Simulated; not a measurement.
# MgC2O6, PBE: a self-consistent calculation at fixed positions

Program: an electronic-structure code (development build), plane waves with its own PAW datasets. The cell is a crystal's, with a point defect. It was generated, and needn't be a real material.

## Input

Lengths are in Å, energies in eV and positions fractional. Keys for the starting density, mixing and convergence are left out.

```yaml
crystal:
  lattice:
    - [4.64933, 0.032621, -0.003091]
    - [-2.296414, 4.020824, 0.058884]
    - [-2.318585, 1.400875, 4.938762]
  atoms:
    - { symbol: Mg, position: [0.994878, 0.988436, 0.99602] }
    - { symbol: C, position: [0.254089, 0.773275, 0.737407] }
    - { symbol: C, position: [0.748514, 0.260627, 0.26064] }
    - { symbol: O, position: [0.528227, 0.761556, 0.745518] }
    - { symbol: O, position: [0.264917, 0.03727, 0.759492] }
    - { symbol: O, position: [0.980842, 0.473779, 0.753388] }
    - { symbol: O, position: [0.468633, 0.248685, 0.248077] }
    - { symbol: O, position: [0.747431, 0.980072, 0.254544] }
    - { symbol: O, position: [0.032024, 0.525008, 0.245525] }
kpoints:
  mp_grid: { grid: [5, 5, 4], shift: [0.5, 0.5, 0.0] }
magnetization:
  spin_polarized: false
scf:
  occupations: { method: fermi_dirac }
  lower_state_search: "off"
hamiltonian:
  pseudopotentials: { kind: paw }
  xc: pbe
basis:
  ecutwfc: 420
```

## Result

- Free energy: -5826.5370 eV per cell, -647.3930 eV per atom (its zero depends on the PAW datasets)
- Energy extrapolated to zero smearing: -5826.4360 eV per cell
- Valence electrons: 54
- k-points at the start of the run: 51
- Spin: not polarised

Electrons near each atom are the smooth valence density's integral over a sphere (radii in Å: Mg 1.40, C 1.06, O 0.95). The spheres may overlap, only waves up to 11 Å⁻¹ are summed, and the values aren't ionic charges.

| Atom | Electrons |
|---|---|
| Mg 1 | 9.46 |
| C 2 | 5.88 |
| C 3 | 6.00 |
| O 4 | 5.87 |
| O 5 | 5.92 |
| O 6 | 5.77 |
| O 7 | 5.92 |
| O 8 | 5.80 |
| O 9 | 5.87 |

Long-wave Fourier components of the smooth valence density, as its integral over the cell times exp(-iG·r), in electrons:

| h k l | d, Å | Re | Im |
|---|---|---|---|
| 0 0 1 | 4.917 | 8.21 | 0.21 |
| 1 0 0 | 3.921 | 7.12 | -0.24 |
| 1 -1 -1 | 3.880 | 7.69 | -0.87 |
| 0 1 0 | 3.864 | 8.21 | -0.05 |
| 0 1 1 | 3.584 | -3.63 | 1.18 |
| 1 0 -1 | 3.533 | -3.06 | -0.03 |
| 1 -1 0 | 3.496 | -4.06 | -0.27 |
| 1 0 1 | 2.745 | 16.1 | -0.33 |
| 1 -1 -2 | 2.734 | 16.0 | -0.83 |
| 0 1 -1 | 2.684 | 15.5 | -0.55 |
| 0 0 2 | 2.458 | -19.2 | 0.60 |
| 0 1 2 | 2.415 | 6.58 | 1.91 |
| 1 0 -2 | 2.370 | 6.94 | 0.04 |
| 1 -1 1 | 2.357 | 6.33 | -0.69 |

This state isn't known to be the ground state.
